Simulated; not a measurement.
# Hf2Si2Se2, PBEsol: a self-consistent calculation at fixed positions

Program: an electronic-structure code (development build), plane waves with its own PAW datasets. The cell is a slab in vacuum. It was generated, and needn't be a real material.

## Input

Lengths are in Å, energies in eV and positions fractional. Keys for the starting density, mixing and convergence are left out.

```yaml
crystal:
  lattice:
    - [3.590491, 0.0, 0.0]
    - [0.029834, -3.631608, 0.0]
    - [0.0, 0.0, 20.18158839]
  atoms:
    - { symbol: Hf, position: [0.502559, 0.021141, 0.34971886] }
    - { symbol: Hf, position: [0.051583, 0.496629, 0.53946461] }
    - { symbol: Si, position: [0.078691, 0.984809, 0.64817039] }
    - { symbol: Si, position: [0.566638, 0.496009, 0.65028114] }
    - { symbol: Se, position: [0.52981, 0.99944, 0.48595057] }
    - { symbol: Se, position: [0.00567, 0.50032, 0.39917734] }
kpoints:
  mp_grid: { grid: [5, 5, 1], shift: [0.0, 0.0, 0.0] }
magnetization:
  spin_polarized: false
scf:
  occupations: { method: fermi_dirac }
hamiltonian:
  pseudopotentials: { kind: paw }
  xc: pbesol
basis:
  ecutwfc: 420
```

## Result

- Free energy: -43289.1116 eV per cell, -7214.8519 eV per atom (its zero depends on the PAW datasets)
- Energy extrapolated to zero smearing: -43289.0049 eV per cell
- Valence electrons: 92
- k-points at the start of the run: 13
- Spin: not polarised

Electrons near each atom are the smooth valence density's integral over a sphere (radii in Å: Hf 1.40, Si 1.40, Se 1.40). The spheres may overlap, only waves up to 11 Å⁻¹ are summed, and the values aren't ionic charges.

| Atom | Electrons |
|---|---|
| Hf 1 | 23.89 |
| Hf 2 | 24.00 |
| Si 3 | 3.30 |
| Si 4 | 3.29 |
| Se 5 | 15.26 |
| Se 6 | 15.26 |

Long-wave Fourier components of the smooth valence density, as the integral over the cell of the density times exp(-iG·r), in electrons:

| h k l | d, Å | Re | Im |
|---|---|---|---|
| 0 0 1 | 20.182 | -73.1 | -19.0 |
| 0 0 2 | 10.091 | 31.7 | 22.3 |
| 0 0 3 | 6.727 | 1.55 | -6.89 |
| 0 0 4 | 5.045 | -8.36 | -16.1 |
| 0 0 5 | 4.036 | -5.19 | 30.7 |
| 0 1 0 | 3.632 | -0.30 | -2.78 |
| 1 0 0 | 3.590 | -0.72 | -4.14 |
| 0 1 1 | 3.574 | 3.15 | -12.2 |
| 0 1 -1 | 3.574 | 7.21 | 15.7 |
| 1 0 1 | 3.535 | -2.52 | 17.6 |
| 1 0 -1 | 3.535 | -6.06 | -9.75 |
| 0 1 2 | 3.417 | -11.8 | 17.8 |
| 0 1 -2 | 3.417 | -16.4 | -17.0 |
| 1 0 2 | 3.383 | 10.3 | -20.3 |

This state isn't known to be the ground state.
